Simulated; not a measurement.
# Mg2Sb2Eu, PBE: a self-consistent calculation at fixed positions

Program: an electronic-structure code (development build), plane waves with its own PAW datasets. The cell is strained, with displaced atoms. It was generated, and needn't be a real material.

## Input

Lengths are in Å, energies in eV and positions fractional. Keys for the starting density, mixing and convergence are left out.

```yaml
crystal:
  lattice:
    - [4.732479, 0.048947, 0.141467]
    - [-2.32385, 3.994945, -0.07795]
    - [0.232735, -0.013709, 7.734026]
  atoms:
    - { symbol: Mg, position: [0.376381, 0.705789, 0.626815] }
    - { symbol: Mg, position: [0.611427, 0.257305, 0.39437] }
    - { symbol: Sb, position: [0.80026, 0.382568, 0.750637] }
    - { symbol: Sb, position: [0.311695, 0.724644, 0.19406] }
    - { symbol: Eu, position: [0.001312, 0.006652, 0.972351] }
kpoints:
  mp_grid: { grid: [5, 5, 3], shift: [0.5, 0.5, 0.5] }
magnetization:
  spin_polarized: false
scf:
  occupations: { method: gaussian, width: 0.0351 }
  lower_state_search: "off"
hamiltonian:
  pseudopotentials: { kind: paw }
  xc: pbe
basis:
  ecutwfc: 420
```

## Result

- Free energy: -25578.0010 eV per cell, -5115.6002 eV per atom (its zero depends on the PAW datasets)
- Energy extrapolated to zero smearing: -25577.9923 eV per cell
- Valence electrons: 67
- k-points at the start of the run: 38
- Spin: not polarised

Electrons near each atom are the smooth valence density's integral over a sphere (radii in Å: Mg 1.40, Sb 1.40, Eu 1.40). The spheres may overlap, only waves up to 11 Å⁻¹ are summed, and the values aren't ionic charges.

| Atom | Electrons |
|---|---|
| Mg 1 | 8.96 |
| Mg 2 | 8.86 |
| Sb 3 | 13.32 |
| Sb 4 | 13.20 |
| Eu 5 | 14.79 |

Long-wave Fourier components of the smooth valence density, as its integral over the cell times exp(-iG·r), in electrons:

| h k l | d, Å | Re | Im |
|---|---|---|---|
| 0 0 1 | 7.724 | 6.05 | 4.35 |
| 1 0 0 | 4.112 | -0.42 | -0.27 |
| 1 -1 0 | 4.037 | -15.7 | 1.36 |
| 0 1 0 | 4.019 | -0.42 | 2.70 |
| 0 0 2 | 3.862 | -6.28 | -3.13 |
| 1 0 1 | 3.707 | 6.13 | 5.16 |
| 1 -1 1 | 3.659 | 15.8 | 3.76 |
| 0 1 -1 | 3.572 | 5.48 | 9.27 |
| 0 1 1 | 3.558 | 18.4 | -1.58 |
| 1 0 -1 | 3.556 | 29.5 | -11.8 |
| 1 -1 -1 | 3.501 | 12.5 | 0.80 |
| 1 0 2 | 2.888 | -6.98 | 4.12 |
| 1 -1 2 | 2.868 | 34.9 | 6.71 |
| 0 1 -2 | 2.791 | -2.99 | -8.32 |

This state isn't known to be the ground state.
